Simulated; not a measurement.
# Tl2Al6, PBE: a self-consistent calculation at fixed positions

Program: an electronic-structure code (development build), plane waves with its own PAW datasets. The cell is a crystal's, with a point defect. It was generated, and needn't be a real material.

## Input

Lengths are in Å, energies in eV and positions fractional. Keys for the starting density, mixing and convergence are left out.

```yaml
crystal:
  lattice:
    - [4.188805, -0.012634, -4.181056]
    - [0.006109, 4.162979, 0.018744]
    - [4.172722, 0.024853, 4.164974]
  atoms:
    - { symbol: Tl, position: [0.984812, 0.877079, 0.009568] }
    - { symbol: Al, position: [0.562366, 0.968104, 0.50581] }
    - { symbol: Al, position: [0.317556, 0.469071, 0.683622] }
    - { symbol: Al, position: [0.820542, 0.566819, 0.274782] }
    - { symbol: Al, position: [0.985133, 0.04906, 0.484935] }
    - { symbol: Al, position: [0.496324, 0.861343, 0.959346] }
    - { symbol: Al, position: [0.233394, 0.513562, 0.237616] }
    - { symbol: Tl, position: [0.727504, 0.432544, 0.742619] }
kpoints:
  mp_grid: { grid: [3, 4, 3], shift: [0.5, 0.0, 0.0] }
magnetization:
  spin_polarized: false
scf:
  occupations: { method: fermi_dirac }
  lower_state_search: "off"
hamiltonian:
  pseudopotentials: { kind: paw }
  xc: pbe
basis:
  ecutwfc: 420
```

## Result

- Free energy: -26106.7066 eV per cell, -3263.3383 eV per atom (its zero depends on the PAW datasets)
- Energy extrapolated to zero smearing: -26106.6351 eV per cell
- Valence electrons: 44
- k-points at the start of the run: 19
- Spin: not polarised

Electrons near each atom are the smooth valence density's integral over a sphere (radii in Å: Tl 1.40, Al 1.40). The spheres may overlap, only waves up to 11 Å⁻¹ are summed, and the values aren't ionic charges.

| Atom | Electrons |
|---|---|
| Tl 1 | 11.69 |
| Al 2 | 2.27 |
| Al 3 | 2.23 |
| Al 4 | 2.59 |
| Al 5 | 2.23 |
| Al 6 | 2.18 |
| Al 7 | 2.20 |
| Tl 8 | 11.74 |

Long-wave Fourier components of the smooth valence density, as its integral over the cell times exp(-iG·r), in electrons:

| h k l | d, Å | Re | Im |
|---|---|---|---|
| 1 0 0 | 5.918 | 7.64 | 10.6 |
| 0 0 1 | 5.896 | 7.23 | 8.35 |
| 1 0 1 | 4.181 | -0.07 | -3.57 |
| 1 0 -1 | 4.173 | 15.9 | 3.52 |
| 0 1 0 | 4.163 | -2.19 | 3.87 |
| 0 1 1 | 3.414 | 9.16 | -0.23 |
| 1 -1 0 | 3.412 | 3.74 | -10.3 |
| 1 1 0 | 3.398 | 8.28 | -0.22 |
| 0 1 -1 | 3.387 | 1.31 | 12.8 |
| 1 -1 -1 | 2.961 | -0.89 | -2.14 |
| 2 0 0 | 2.959 | 0.39 | -0.11 |
| 1 1 1 | 2.954 | 9.95 | 8.69 |
| 0 0 2 | 2.948 | 0.08 | -1.38 |
| 1 -1 1 | 2.946 | 10.7 | -6.11 |

This state isn't known to be the ground state.
